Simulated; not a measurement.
# O9BaTa2Bi2, r2SCAN: a self-consistent calculation at fixed positions

Program: an electronic-structure code (development build), plane waves with its own PAW datasets. The cell is a known structure type with other elements put in, at an estimated volume, with no exact symmetry. It was generated, and needn't be a real material.

## Input

Lengths are in Å, energies in eV and positions fractional. Keys for the starting density, mixing and convergence are left out.

```yaml
crystal:
  lattice:
    - [0.03304781, 3.99799897, 0.02146258]
    - [4.01818592, 0.03304781, 0.03675408]
    - [1.90586429, 1.94559484, -13.16490328]
  atoms:
    - { symbol: O, position: [0.345497, 0.343444, 0.320261] }
    - { symbol: O, position: [0.663759, 0.658449, 0.679513] }
    - { symbol: Ba, position: [0.998934, 0.986222, 0.000405] }
    - { symbol: Ta, position: [0.414399, 0.414167, 0.175778] }
    - { symbol: Ta, position: [0.599505, 0.586928, 0.828682] }
    - { symbol: O, position: [0.504379, 0.510886, 0.001052] }
    - { symbol: O, position: [0.751146, 0.249368, 0.501034] }
    - { symbol: O, position: [0.245563, 0.757966, 0.499553] }
    - { symbol: O, position: [0.9213, 0.421986, 0.165924] }
    - { symbol: O, position: [0.424597, 0.926421, 0.156075] }
    - { symbol: O, position: [0.076809, 0.581435, 0.839432] }
    - { symbol: O, position: [0.595301, 0.079502, 0.842645] }
    - { symbol: Bi, position: [0.205825, 0.207369, 0.59445] }
    - { symbol: Bi, position: [0.795085, 0.80358, 0.400049] }
kpoints:
  mp_grid: { grid: [5, 5, 2], shift: [0.5, 0.5, 0.0] }
magnetization:
  spin_polarized: false
scf:
  occupations: { method: cold, width: 0.0407 }
  lower_state_search: "off"
hamiltonian:
  pseudopotentials: { kind: paw }
  xc: r2scan
basis:
  ecutwfc: 500
```

## Result

- Free energy: -55803.8953 eV per cell, -3985.9925 eV per atom (its zero depends on the PAW datasets)
- Energy extrapolated to zero smearing: -55803.8953 eV per cell
- Valence electrons: 120
- k-points at the start of the run: 26
- Spin: not polarised

Electrons near each atom are the smooth valence density's integral over a sphere (radii in Å: O 0.95, Ba 1.40, Ta 1.40, Bi 1.40). The spheres may overlap, only waves up to 11 Å⁻¹ are summed, and the values aren't ionic charges.

| Atom | Electrons |
|---|---|
| O 1 | 5.67 |
| O 2 | 5.62 |
| Ba 3 | 7.40 |
| Ta 4 | 11.60 |
| Ta 5 | 11.55 |
| O 6 | 5.69 |
| O 7 | 5.63 |
| O 8 | 5.63 |
| O 9 | 5.79 |
| O 10 | 5.78 |
| O 11 | 5.80 |
| O 12 | 5.79 |
| Bi 13 | 12.44 |
| Bi 14 | 12.41 |

Long-wave Fourier components of the smooth valence density, as its integral over the cell times exp(-iG·r), in electrons:

| h k l | d, Å | Re | Im |
|---|---|---|---|
| 0 0 1 | 13.192 | -0.92 | -0.66 |
| 0 0 2 | 6.596 | 4.08 | 0.59 |
| 0 0 3 | 4.397 | -22.3 | 1.36 |
| 0 1 0 | 3.982 | -13.6 | 0.61 |
| 0 1 1 | 3.961 | -13.6 | 1.11 |
| 1 0 0 | 3.958 | -13.5 | 1.57 |
| 1 0 1 | 3.946 | -14.2 | 1.73 |
| 0 1 -1 | 3.679 | -3.78 | 1.42 |
| 1 0 -1 | 3.654 | -3.28 | 0.14 |
| 0 1 2 | 3.629 | -3.23 | 0.71 |
| 1 0 2 | 3.625 | -5.93 | -0.49 |
| 0 0 4 | 3.298 | -13.5 | -0.59 |
| 0 1 -2 | 3.225 | 26.4 | 0.17 |
| 1 0 -2 | 3.203 | 25.3 | -1.48 |

This state isn't known to be the ground state.
